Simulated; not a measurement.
# Mg3Tm3Ga3, PBE: a self-consistent calculation at fixed positions

Program: an electronic-structure code (development build), plane waves with its own PAW datasets. The cell is strained, with displaced atoms. It was generated, and needn't be a real material.

## Input

Lengths are in Å, energies in eV and positions fractional. Keys for the starting density, mixing and convergence are left out.

```yaml
crystal:
  lattice:
    - [3.611621, 6.270476, -0.018964]
    - [-3.555639, 6.238155, 0.008759]
    - [-0.016897, -0.003591, 4.381651]
  atoms:
    - { symbol: Mg, position: [0.261081, 0.757554, 0.421734] }
    - { symbol: Mg, position: [0.731029, 0.049778, 0.472292] }
    - { symbol: Mg, position: [0.933112, 0.295956, 0.364402] }
    - { symbol: Tm, position: [0.588477, 0.425403, 0.044713] }
    - { symbol: Tm, position: [0.414937, 0.072419, 0.977462] }
    - { symbol: Tm, position: [0.995282, 0.576694, 0.045295] }
    - { symbol: Ga, position: [0.72458, 0.665104, 0.460347] }
    - { symbol: Ga, position: [0.305371, 0.408827, 0.551414] }
    - { symbol: Ga, position: [0.001255, 0.979822, 0.963605] }
kpoints:
  mp_grid: { grid: [3, 3, 4], shift: [0.5, 0.0, 0.0] }
magnetization:
  spin_polarized: false
scf:
  occupations: { method: fermi_dirac }
  lower_state_search: "off"
hamiltonian:
  pseudopotentials: { kind: paw }
  xc: pbe
basis:
  ecutwfc: 420
```

## Result

- Free energy: -55854.7208 eV per cell, -6206.0801 eV per atom (its zero depends on the PAW datasets)
- Energy extrapolated to zero smearing: -55854.1529 eV per cell
- Valence electrons: 138
- k-points at the start of the run: 19
- Spin: not polarised

Electrons near each atom are the smooth valence density's integral over a sphere (radii in Å: Mg 1.40, Tm 1.40, Ga 1.40). The spheres may overlap, only waves up to 11 Å⁻¹ are summed, and the values aren't ionic charges.

| Atom | Electrons |
|---|---|
| Mg 1 | 9.10 |
| Mg 2 | 9.09 |
| Mg 3 | 9.32 |
| Tm 4 | 20.98 |
| Tm 5 | 20.83 |
| Tm 6 | 21.06 |
| Ga 7 | 12.25 |
| Ga 8 | 12.21 |
| Ga 9 | 12.07 |

Long-wave Fourier components of the smooth valence density, as its integral over the cell times exp(-iG·r), in electrons:

| h k l | d, Å | Re | Im |
|---|---|---|---|
| 1 1 0 | 6.254 | -6.74 | 9.86 |
| 1 0 0 | 6.243 | -2.22 | 5.13 |
| 0 1 0 | 6.194 | -16.1 | -5.98 |
| 0 0 1 | 4.381 | 23.6 | -16.2 |
| 2 1 0 | 3.618 | 6.99 | 7.22 |
| 1 0 -1 | 3.599 | -10.5 | 3.17 |
| 1 1 -1 | 3.591 | 2.92 | 4.92 |
| 1 2 0 | 3.590 | 1.85 | -6.50 |
| 0 1 1 | 3.587 | 4.72 | 3.00 |
| 1 1 1 | 3.586 | -13.0 | -3.09 |
| 1 -1 0 | 3.583 | -4.29 | -23.7 |
| 1 0 1 | 3.574 | 8.51 | -9.18 |
| 0 1 -1 | 3.567 | -0.09 | -20.7 |
| 2 2 0 | 3.127 | 37.5 | -6.41 |

This state isn't known to be the ground state.
